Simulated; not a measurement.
# YKNa2, r2SCAN: a self-consistent calculation at fixed positions

Program: an electronic-structure code (development build), plane waves with its own PAW datasets. The cell is a known structure type with other elements put in, at an estimated volume. It was generated, and needn't be a real material.

## Input

Lengths are in Å, energies in eV and positions fractional. Keys for the starting density, mixing and convergence are left out.

```yaml
crystal:
  lattice:
    - [4.089246, 0.0, 0.0]
    - [-2.044623, 3.541393, 0.0]
    - [0.0, -2.360925, 7.417372]
  atoms:
    - { symbol: "Y", position: [0.5, 0.0, 0.5] }
    - { symbol: K, position: [0.0, 0.0, 0.0] }
    - { symbol: Na, position: [0.23444, 0.46888, 0.70332] }
    - { symbol: Na, position: [0.76556, 0.53112, 0.29668] }
kpoints:
  mp_grid: { grid: [5, 5, 3], shift: [0.0, 0.5, 0.0] }
magnetization:
  spin_polarized: false
scf:
  occupations: { method: fermi_dirac }
  lower_state_search: "off"
hamiltonian:
  pseudopotentials: { kind: paw }
  xc: r2scan
basis:
  ecutwfc: 500
```

## Result

- Free energy: -8375.2820 eV per cell, -2093.8205 eV per atom (its zero depends on the PAW datasets)
- Energy extrapolated to zero smearing: -8375.2071 eV per cell
- Valence electrons: 38
- k-points at the start of the run: 24
- Spin: not polarised

Electrons near each atom are the smooth valence density's integral over a sphere (radii in Å: Y 1.40, K 1.40, Na 1.40). The spheres may overlap, only waves up to 11 Å⁻¹ are summed, and the values aren't ionic charges.

| Atom | Electrons |
|---|---|
| Y 1 | 8.94 |
| K 2 | 7.89 |
| Na 3 | 8.52 |
| Na 4 | 8.52 |

Long-wave Fourier components of the smooth valence density, as its integral over the cell times exp(-iG·r), in electrons:

| h k l | d, Å | Re | Im |
|---|---|---|---|
| 0 0 1 | 7.417 | -6.50 | 0.00 |
| 0 0 2 | 3.709 | 0.34 | 0.00 |
| 0 1 -1 | 3.497 | 1.08 | 0.00 |
| 1 0 0 | 3.497 | 1.08 | 0.00 |
| 1 -1 0 | 3.497 | 1.08 | 0.00 |
| 1 0 -1 | 3.375 | -2.13 | 0.00 |
| 1 -1 1 | 3.375 | -2.13 | 0.00 |
| 0 1 0 | 3.375 | -2.13 | 0.00 |
| 0 1 -2 | 2.987 | 22.1 | 0.00 |
| 1 0 1 | 2.987 | 22.1 | 0.00 |
| 1 -1 -1 | 2.987 | 22.1 | 0.00 |
| 0 1 1 | 2.771 | 5.90 | 0.00 |
| 1 0 -2 | 2.771 | 5.90 | 0.00 |
| 1 -1 2 | 2.771 | 5.90 | 0.00 |

This state isn't known to be the ground state.
